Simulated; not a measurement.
# Cr2Si2, a composed functional: a self-consistent calculation at fixed positions

Program: an electronic-structure code (development build), plane waves with its own PAW datasets. The cell is a known structure type with other elements put in, at an estimated volume. It was generated, and needn't be a real material.

## Input

Lengths are in Å, energies in eV and positions fractional. Keys for the starting density, mixing and convergence are left out.

```yaml
crystal:
  lattice:
    - [3.37724544, 0.0, 0.0]
    - [0.0, 3.12254094, 0.0]
    - [0.0, 0.0, 4.84664325]
  atoms:
    - { symbol: Cr, position: [0.25, 0.25, 0.34422] }
    - { symbol: Cr, position: [0.75, 0.75, 0.65578] }
    - { symbol: Si, position: [0.25, 0.25, 0.8423] }
    - { symbol: Si, position: [0.75, 0.75, 0.1577] }
kpoints:
  mp_grid: { grid: [5, 6, 4], shift: [0.0, 0.0, 0.5] }
magnetization:
  spin_polarized: false
scf:
  occupations: { method: fermi_dirac }
  lower_state_search: "off"
hamiltonian:
  pseudopotentials: { kind: paw }
  xc: { exchange: r2scan, correlation: pbe }
basis:
  ecutwfc: 500
```

## Result

- Free energy: -8042.1364 eV per cell, -2010.5341 eV per atom (its zero depends on the PAW datasets)
- Energy extrapolated to zero smearing: -8042.0894 eV per cell
- Valence electrons: 36
- k-points at the start of the run: 24
- Spin: not polarised

Electrons near each atom are the smooth valence density's integral over a sphere (radii in Å: Cr 1.40, Si 1.40). The spheres may overlap, only waves up to 11 Å⁻¹ are summed, and the values aren't ionic charges.

| Atom | Electrons |
|---|---|
| Cr 1 | 13.78 |
| Cr 2 | 13.78 |
| Si 3 | 3.81 |
| Si 4 | 3.81 |

Long-wave Fourier components of the smooth valence density, as the integral over the cell of the density times exp(-iG·r), in electrons:

| h k l | d, Å | Re | Im |
|---|---|---|---|
| 0 0 1 | 4.847 | -10.5 | 0.00 |
| 1 0 1 | 2.771 | -13.4 | 0.00 |
| 1 0 -1 | 2.771 | 13.4 | 0.00 |
| 0 1 1 | 2.625 | -13.0 | 0.00 |
| 0 1 -1 | 2.625 | 13.0 | 0.00 |
| 0 0 2 | 2.423 | -6.34 | 0.00 |
| 1 1 0 | 2.293 | -15.7 | 0.00 |
| 1 -1 0 | 2.293 | 15.7 | 0.00 |
| 1 1 1 | 2.072 | 7.46 | 0.00 |
| 1 1 -1 | 2.072 | 7.46 | 0.00 |
| 1 -1 1 | 2.072 | -7.46 | 0.00 |
| 1 -1 -1 | 2.072 | -7.46 | 0.00 |
| 1 0 2 | 1.969 | 11.6 | 0.00 |
| 1 0 -2 | 1.969 | -11.6 | 0.00 |

This state isn't known to be the ground state. Spin polarisation was switched off, and a magnetic state may lie much lower.
